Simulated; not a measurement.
# Br6Ti3, PBE: a self-consistent calculation at fixed positions

Program: an electronic-structure code (development build), plane waves with its own PAW datasets. The cell is a slab in vacuum. It was generated, and needn't be a real material.

## Input

Lengths are in Å, energies in eV and positions fractional. Keys for the starting density, mixing and convergence are left out.

```yaml
crystal:
  lattice:
    - [6.489807, 0.0, 0.0]
    - [-0.053085, 3.673975, 0.0]
    - [0.0, 0.0, 19.327932]
  atoms:
    - { symbol: Br, position: [0.251351, 0.098061, 0.081913] }
    - { symbol: Br, position: [0.22864, 0.595084, 0.245064] }
    - { symbol: Br, position: [0.266363, 0.070613, 0.419156] }
    - { symbol: Br, position: [0.738393, 0.609238, 0.027167] }
    - { symbol: Br, position: [0.770611, 0.074304, 0.185517] }
    - { symbol: Br, position: [0.77052, 0.523526, 0.350276] }
    - { symbol: Ti, position: [0.030701, 0.58684, 0.14768] }
    - { symbol: Ti, position: [0.999074, 0.114023, 0.295383] }
    - { symbol: Ti, position: [0.008211, 0.548176, 0.465891] }
kpoints:
  mp_grid: { grid: [3, 5, 1], shift: [0.0, 0.5, 0.0] }
magnetization:
  spin_polarized: false
scf:
  occupations: { method: fermi_dirac }
  lower_state_search: "off"
hamiltonian:
  pseudopotentials: { kind: paw }
  xc: pbe
basis:
  ecutwfc: 420
```

## Result

- Free energy: -24202.9582 eV per cell, -2689.2176 eV per atom (its zero depends on the PAW datasets)
- Energy extrapolated to zero smearing: -24202.7536 eV per cell
- Valence electrons: 78
- k-points at the start of the run: 8
- Spin: not polarised

Electrons near each atom are the smooth valence density's integral over a sphere (radii in Å: Br 1.40, Ti 1.40). The spheres may overlap, only waves up to 11 Å⁻¹ are summed, and the values aren't ionic charges.

| Atom | Electrons |
|---|---|
| Br 1 | 6.03 |
| Br 2 | 6.32 |
| Br 3 | 6.10 |
| Br 4 | 5.92 |
| Br 5 | 6.15 |
| Br 6 | 6.19 |
| Ti 7 | 10.90 |
| Ti 8 | 10.96 |
| Ti 9 | 10.55 |

Long-wave Fourier components of the smooth valence density, as its integral over the cell times exp(-iG·r), in electrons:

| h k l | d, Å | Re | Im |
|---|---|---|---|
| 0 0 1 | 19.328 | -2.00 | -49.8 |
| 0 0 2 | 9.664 | -2.31 | -1.07 |
| 1 0 0 | 6.489 | 32.4 | -2.39 |
| 0 0 3 | 6.443 | -5.59 | -11.6 |
| 1 0 1 | 6.152 | -9.09 | -18.1 |
| 1 0 -1 | 6.152 | -4.85 | 25.6 |
| 1 0 2 | 5.387 | -5.59 | -0.34 |
| 1 0 -2 | 5.387 | -2.77 | -0.47 |
| 0 0 4 | 4.832 | 2.16 | 3.34 |
| 1 0 3 | 4.572 | -12.8 | 5.74 |
| 1 0 -3 | 4.572 | -5.62 | 8.24 |
| 1 0 4 | 3.876 | 5.21 | 4.10 |
| 1 0 -4 | 3.876 | -0.55 | -2.89 |
| 0 0 5 | 3.866 | -6.26 | -6.22 |

This state isn't known to be the ground state.
